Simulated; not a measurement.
# Sr2Cl4, a composed functional: a self-consistent calculation at fixed positions

Program: an electronic-structure code (development build), plane waves with its own PAW datasets. The cell is strained, with displaced atoms. It was generated, and needn't be a real material.

## Input

Lengths are in Å, energies in eV and positions fractional. Keys for the starting density, mixing and convergence are left out.

```yaml
crystal:
  lattice:
    - [-7.024911, 3.55037, 3.577364]
    - [3.491245, 0.003973, 3.530971]
    - [3.485167, 3.48574, 0.010052]
  atoms:
    - { symbol: Sr, position: [0.003902, 0.094317, 0.992563] }
    - { symbol: Sr, position: [0.447812, 0.533183, 0.475086] }
    - { symbol: Cl, position: [0.17052, 0.520733, 0.348331] }
    - { symbol: Cl, position: [0.636397, 0.846821, 0.916543] }
    - { symbol: Cl, position: [0.342318, 0.130038, 0.069888] }
    - { symbol: Cl, position: [0.873301, 0.64783, 0.636771] }
kpoints:
  mp_grid: { grid: [1, 3, 3], shift: [0, 0, 0] }
magnetization:
  spin_polarized: false
scf:
  occupations: { method: cold, width: 0.0103 }
hamiltonian:
  pseudopotentials: { kind: paw }
  xc:
    exchange: pbe
    correlation: pbe
    exx: { coeff: 0.211, omega: 0.231 }
total_charge: -1
basis:
  ecutwfc: 420
```

## Result

The hybrid ran on the mesh above. Its free energy and density were then corrected to a 3×4×4 mesh, by adding the change that a PBE run showed between the two meshes.

- Free energy: -11417.8120 eV per cell, -1902.9687 eV per atom (its zero depends on the PAW datasets)
- Valence electrons: 49
- k-points at the start of the run: 5
- Spin: not polarised

Electrons near each atom are the smooth valence density's integral over a sphere (radii in Å: Sr 1.40, Cl 1.28). The spheres may overlap, only waves up to 11 Å⁻¹ are summed, and the values aren't ionic charges.

| Atom | Electrons |
|---|---|
| Sr 1 | 8.04 |
| Sr 2 | 8.25 |
| Cl 3 | 6.46 |
| Cl 4 | 6.27 |
| Cl 5 | 6.36 |
| Cl 6 | 6.29 |

Long-wave Fourier components of the smooth valence density, as its integral over the cell times exp(-iG·r), in electrons:

| h k l | d, Å | Re | Im |
|---|---|---|---|
| 1 0 0 | 8.181 | 0.27 | -4.60 |
| 0 1 0 | 4.245 | -2.66 | 3.01 |
| 1 -1 -1 | 4.214 | 0.38 | -1.52 |
| 0 0 1 | 4.206 | 2.73 | -0.50 |
| 2 0 0 | 4.091 | 5.53 | 3.92 |
| 0 1 1 | 4.053 | 15.5 | -4.45 |
| 1 -1 0 | 4.047 | 10.6 | 5.52 |
| 1 0 -1 | 4.038 | 13.0 | 0.13 |
| 1 1 0 | 3.540 | -4.55 | 0.88 |
| 1 0 1 | 3.501 | -6.03 | 2.66 |
| 2 -1 -1 | 3.500 | -8.03 | 4.32 |
| 1 1 1 | 3.239 | -1.67 | -9.63 |
| 2 0 -1 | 3.227 | 2.19 | -5.71 |
| 2 -1 0 | 3.219 | -1.31 | -0.46 |

This state isn't known to be the ground state.
